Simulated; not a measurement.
# Ag4Cl4, PBE: a self-consistent calculation at fixed positions

Program: an electronic-structure code (development build), plane waves with its own PAW datasets. The cell is strained, with displaced atoms. It was generated, and needn't be a real material.

## Input

Lengths are in Å, energies in eV and positions fractional. Keys for the starting density, mixing and convergence are left out.

```yaml
crystal:
  lattice:
    - [-2.856744, 0.07421, 2.729627]
    - [2.937719, -5.733024, 2.662181]
    - [2.661984, 5.60571, 2.683288]
  atoms:
    - { symbol: Ag, position: [0.009016, 0.246434, 0.748476] }
    - { symbol: Ag, position: [0.02238, 0.754017, 0.248408] }
    - { symbol: Ag, position: [0.489256, 0.225448, 0.257936] }
    - { symbol: Ag, position: [0.492223, 0.737973, 0.757916] }
    - { symbol: Cl, position: [0.987577, 0.990765, 0.016382] }
    - { symbol: Cl, position: [0.979687, 0.506781, 0.492707] }
    - { symbol: Cl, position: [0.505206, 0.995124, 0.512665] }
    - { symbol: Cl, position: [0.516473, 0.507873, 0.007626] }
kpoints:
  mp_grid: { grid: [5, 3, 3], shift: [0.5, 0.5, 0.0] }
magnetization:
  spin_polarized: false
scf:
  occupations: { method: fermi_dirac }
  lower_state_search: "off"
hamiltonian:
  pseudopotentials: { kind: paw }
  xc: pbe
basis:
  ecutwfc: 420
```

## Result

- Free energy: -34683.4970 eV per cell, -4335.4371 eV per atom (its zero depends on the PAW datasets)
- Energy extrapolated to zero smearing: -34683.4969 eV per cell
- Valence electrons: 104
- k-points at the start of the run: 23
- Spin: not polarised

Electrons near each atom are the smooth valence density's integral over a sphere (radii in Å: Ag 1.40, Cl 1.28). The spheres may overlap, only waves up to 11 Å⁻¹ are summed, and the values aren't ionic charges.

| Atom | Electrons |
|---|---|
| Ag 1 | 17.82 |
| Ag 2 | 17.89 |
| Ag 3 | 17.85 |
| Ag 4 | 17.86 |
| Cl 5 | 6.21 |
| Cl 6 | 6.19 |
| Cl 7 | 6.21 |
| Cl 8 | 6.19 |

Long-wave Fourier components of the smooth valence density, as its integral over the cell times exp(-iG·r), in electrons:

| h k l | d, Å | Re | Im |
|---|---|---|---|
| 0 1 0 | 6.480 | 2.14 | 1.26 |
| 0 0 1 | 6.295 | -0.01 | -0.71 |
| 0 1 -1 | 5.664 | -0.53 | 5.63 |
| 1 0 0 | 3.945 | -0.14 | -3.02 |
| 0 1 1 | 3.865 | 0.10 | -1.18 |
| 1 -1 0 | 3.461 | -1.27 | -0.49 |
| 0 2 -1 | 3.435 | 0.73 | 1.26 |
| 1 0 -1 | 3.368 | 1.34 | 0.72 |
| 0 1 -2 | 3.352 | -1.89 | 1.94 |
| 1 0 1 | 3.318 | -1.31 | -0.55 |
| 1 -1 1 | 3.294 | -37.9 | 4.77 |
| 1 1 0 | 3.285 | 0.40 | -0.79 |
| 0 2 0 | 3.240 | -37.1 | -6.02 |
| 1 1 -1 | 3.184 | -36.8 | -2.00 |

This state isn't known to be the ground state.
